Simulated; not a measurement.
# PdLu, a composed functional: a self-consistent calculation at fixed positions

Program: an electronic-structure code (development build), plane waves with its own PAW datasets. The cell is a known structure type with other elements put in, at an estimated volume. It was generated, and needn't be a real material.

## Input

Lengths are in Å, energies in eV and positions fractional. Keys for the starting density, mixing and convergence are left out.

```yaml
crystal:
  lattice:
    - [3.34906818, 0.0, 0.0]
    - [0.0, 3.34906818, 0.0]
    - [0.0, 0.0, 3.34906818]
  atoms:
    - { symbol: Pd, position: [0.0, 0.0, 0.0] }
    - { symbol: Lu, position: [0.5, 0.5, 0.5] }
kpoints:
  mp_grid: { grid: [5, 5, 5], shift: [0.0, 0.0, 0.0] }
magnetization:
  spin_polarized: false
scf:
  occupations: { method: fermi_dirac, width: 0.1475 }
  lower_state_search: "off"
hamiltonian:
  pseudopotentials: { kind: paw }
  xc: { exchange: slater, correlation: vwn5 }
basis:
  ecutwfc: 420
```

## Result

- Free energy: -21340.7233 eV per cell, -10670.3617 eV per atom (its zero depends on the PAW datasets)
- Energy extrapolated to zero smearing: -21340.6665 eV per cell
- Valence electrons: 43
- k-points at the start of the run: 10
- Spin: not polarised

Electrons near each atom are the smooth valence density's integral over a sphere (radii in Å: Pd 1.40, Lu 1.40). The spheres may overlap, only waves up to 11 Å⁻¹ are summed, and the values aren't ionic charges.

| Atom | Electrons |
|---|---|
| Pd 1 | 17.44 |
| Lu 2 | 23.05 |

Long-wave Fourier components of the smooth valence density, as its integral over the cell times exp(-iG·r), in electrons:

| h k l | d, Å | Re | Im |
|---|---|---|---|
| 0 0 1 | 3.349 | -5.61 | 0.00 |
| 0 1 0 | 3.349 | -5.61 | 0.00 |
| 1 0 0 | 3.349 | -5.61 | 0.00 |
| 0 1 1 | 2.368 | 23.8 | 0.00 |
| 0 1 -1 | 2.368 | 23.8 | 0.00 |
| 1 0 1 | 2.368 | 23.8 | 0.00 |
| 1 0 -1 | 2.368 | 23.8 | 0.00 |
| 1 1 0 | 2.368 | 23.8 | 0.00 |
| 1 -1 0 | 2.368 | 23.8 | 0.00 |
| 1 1 1 | 1.934 | -5.22 | 0.00 |
| 1 1 -1 | 1.934 | -5.22 | 0.00 |
| 1 -1 1 | 1.934 | -5.22 | 0.00 |
| 1 -1 -1 | 1.934 | -5.22 | 0.00 |
| 0 0 2 | 1.675 | 15.5 | 0.00 |

This state isn't known to be the ground state.
